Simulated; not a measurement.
# Bi2Sb2O8, PBE: a self-consistent calculation at fixed positions

Program: an electronic-structure code (development build), plane waves with its own PAW datasets. The cell is strained, with displaced atoms. It was generated, and needn't be a real material.

## Input

Lengths are in Å, energies in eV and positions fractional. Keys for the starting density, mixing and convergence are left out.

```yaml
crystal:
  lattice:
    - [0.037763, 4.78168, -0.051985]
    - [5.45968, 0.042202, -0.093077]
    - [-1.470962, 2.440382, -5.855828]
  atoms:
    - { symbol: Bi, position: [0.73666, 0.746409, 0.495624] }
    - { symbol: Bi, position: [0.245646, 0.282249, 0.498954] }
    - { symbol: Sb, position: [0.008913, 0.985655, 0.004904] }
    - { symbol: Sb, position: [0.516689, 0.511369, 0.996847] }
    - { symbol: O, position: [0.976813, 0.971139, 0.696245] }
    - { symbol: O, position: [0.170967, 0.538975, 0.314016] }
    - { symbol: O, position: [0.032633, 0.0468, 0.299462] }
    - { symbol: O, position: [0.822461, 0.450463, 0.676539] }
    - { symbol: O, position: [0.356216, 0.175542, 0.880914] }
    - { symbol: O, position: [0.728275, 0.33252, 0.121849] }
    - { symbol: O, position: [0.665258, 0.809147, 0.12898] }
    - { symbol: O, position: [0.276085, 0.688934, 0.868849] }
kpoints:
  mp_grid: { grid: [4, 4, 3], shift: [0.5, 0.5, 0.5] }
magnetization:
  spin_polarized: false
scf:
  occupations: { method: fermi_dirac }
  lower_state_search: "off"
hamiltonian:
  pseudopotentials: { kind: paw }
  xc: pbe
basis:
  ecutwfc: 420
```

## Result

- Free energy: -42296.0307 eV per cell, -3524.6692 eV per atom (its zero depends on the PAW datasets)
- Energy extrapolated to zero smearing: -42296.0307 eV per cell
- Valence electrons: 108
- k-points at the start of the run: 24
- Spin: not polarised

Electrons near each atom are the smooth valence density's integral over a sphere (radii in Å: Bi 1.40, Sb 1.40, O 0.95). The spheres may overlap, only waves up to 11 Å⁻¹ are summed, and the values aren't ionic charges.

| Atom | Electrons |
|---|---|
| Bi 1 | 12.70 |
| Bi 2 | 12.91 |
| Sb 3 | 14.12 |
| Sb 4 | 13.89 |
| O 5 | 5.67 |
| O 6 | 5.78 |
| O 7 | 5.76 |
| O 8 | 5.82 |
| O 9 | 5.72 |
| O 10 | 5.77 |
| O 11 | 5.83 |
| O 12 | 5.83 |

Long-wave Fourier components of the smooth valence density, as the integral over the cell of the density times exp(-iG·r), in electrons:

| h k l | d, Å | Re | Im |
|---|---|---|---|
| 0 0 1 | 5.853 | 8.19 | -0.73 |
| 0 1 0 | 5.312 | -2.73 | 1.65 |
| 0 1 -1 | 4.483 | 2.66 | 1.41 |
| 1 0 1 | 4.459 | -6.53 | -0.49 |
| 1 0 0 | 4.394 | 7.12 | 0.69 |
| 1 1 0 | 3.576 | 8.14 | -2.20 |
| 0 1 1 | 3.546 | 3.24 | 2.07 |
| 1 -1 1 | 3.538 | 8.08 | -6.88 |
| 1 1 1 | 3.304 | 34.6 | -0.36 |
| 1 -1 0 | 3.223 | 34.8 | 0.05 |
| 1 0 2 | 3.055 | 12.7 | -0.83 |
| 1 0 -1 | 2.992 | -11.4 | 1.53 |
| 0 0 2 | 2.927 | 19.4 | -0.24 |
| 1 -1 2 | 2.864 | 25.5 | -1.36 |

This state isn't known to be the ground state.
